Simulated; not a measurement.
# TmF2, PBE +U with spin-orbit coupling: a self-consistent calculation at fixed positions

Program: an electronic-structure code (development build), plane waves with its own PAW datasets. The cell is a known structure type with other elements put in, at an estimated volume, with no exact symmetry. It was generated, and needn't be a real material.

## Input

Lengths are in Å, energies in eV and positions fractional. Keys for the starting density, mixing and convergence are left out.

```yaml
crystal:
  lattice:
    - [0.0, 2.75114145, 2.75114145]
    - [2.75114145, 0.0, 2.75114145]
    - [2.75114145, 2.75114145, 0.0]
  atoms:
    - { symbol: Tm, position: [0.999544064, 0.96833873, 0.008345238] }
    - { symbol: F, position: [0.259810539, 0.227346353, 0.262520658] }
    - { symbol: F, position: [0.776694819, 0.737887973, 0.745876585] }
kpoints:
  mp_grid: { grid: [6, 6, 6], shift: [0.0, 0.0, 0.0] }
magnetization:
  noncollinear: true
  spin_orbit: true
scf:
  occupations: { method: fermi_dirac }
hamiltonian:
  pseudopotentials: { kind: paw_fr }
  xc: pbe
  hubbard:
    projectors: all-electron-ortho-atomic
    sites: [{ species: Tm, l: f, u_eff: 4.02 }]
basis:
  ecutwfc: 420
```

## Result

- Free energy: -14547.4627 eV per cell, -4849.1542 eV per atom (its zero depends on the PAW datasets)
- Energy extrapolated to zero smearing: -14547.3918 eV per cell
- Valence electrons: 37
- k-points at the start of the run: 112
- Spin: spinor wavefunctions, with every site's spin moment under 0.01 μB

Electrons near each atom are the smooth valence density's integral over a sphere (radii in Å: Tm 1.40, F 0.96). The spheres may overlap, only waves up to 11 Å⁻¹ are summed, and the values aren't ionic charges.

| Atom | Electrons |
|---|---|
| Tm 1 | 21.00 |
| F 2 | 6.74 |
| F 3 | 6.75 |

Eigenvalues of the Hubbard occupation matrices (spin and orbital together):

- Tm 1 4f: 0.44 0.44 1.00 1.00 1.00 1.00 1.00 1.00 1.00 1.00 1.00 1.00 1.00 1.00

Long-wave Fourier components of the smooth valence density, as its integral over the cell times exp(-iG·r), in electrons:

| h k l | d, Å | Re | Im |
|---|---|---|---|
| 0 0 1 | 3.177 | 15.8 | -0.84 |
| 0 1 0 | 3.177 | 16.5 | 3.29 |
| 1 0 0 | 3.177 | 17.0 | -0.03 |
| 1 1 1 | 3.177 | 15.9 | 2.45 |
| 0 1 1 | 2.751 | 4.51 | 1.34 |
| 1 0 1 | 2.751 | 4.72 | 0.73 |
| 1 1 0 | 2.751 | 4.37 | 3.10 |
| 0 1 -1 | 1.945 | 18.8 | 3.89 |
| 1 0 -1 | 1.945 | 19.1 | -0.05 |
| 1 1 2 | 1.945 | 19.1 | 0.65 |
| 1 2 1 | 1.945 | 18.5 | 4.50 |
| 1 -1 0 | 1.945 | 18.8 | -3.96 |
| 2 1 1 | 1.945 | 19.0 | 0.60 |
| 0 1 2 | 1.659 | 9.92 | 0.91 |

A later search on this cell and these settings reached a lower state, so the state above isn't the ground state. An open f shell has many self-consistent states, and a run often ends in a higher one.
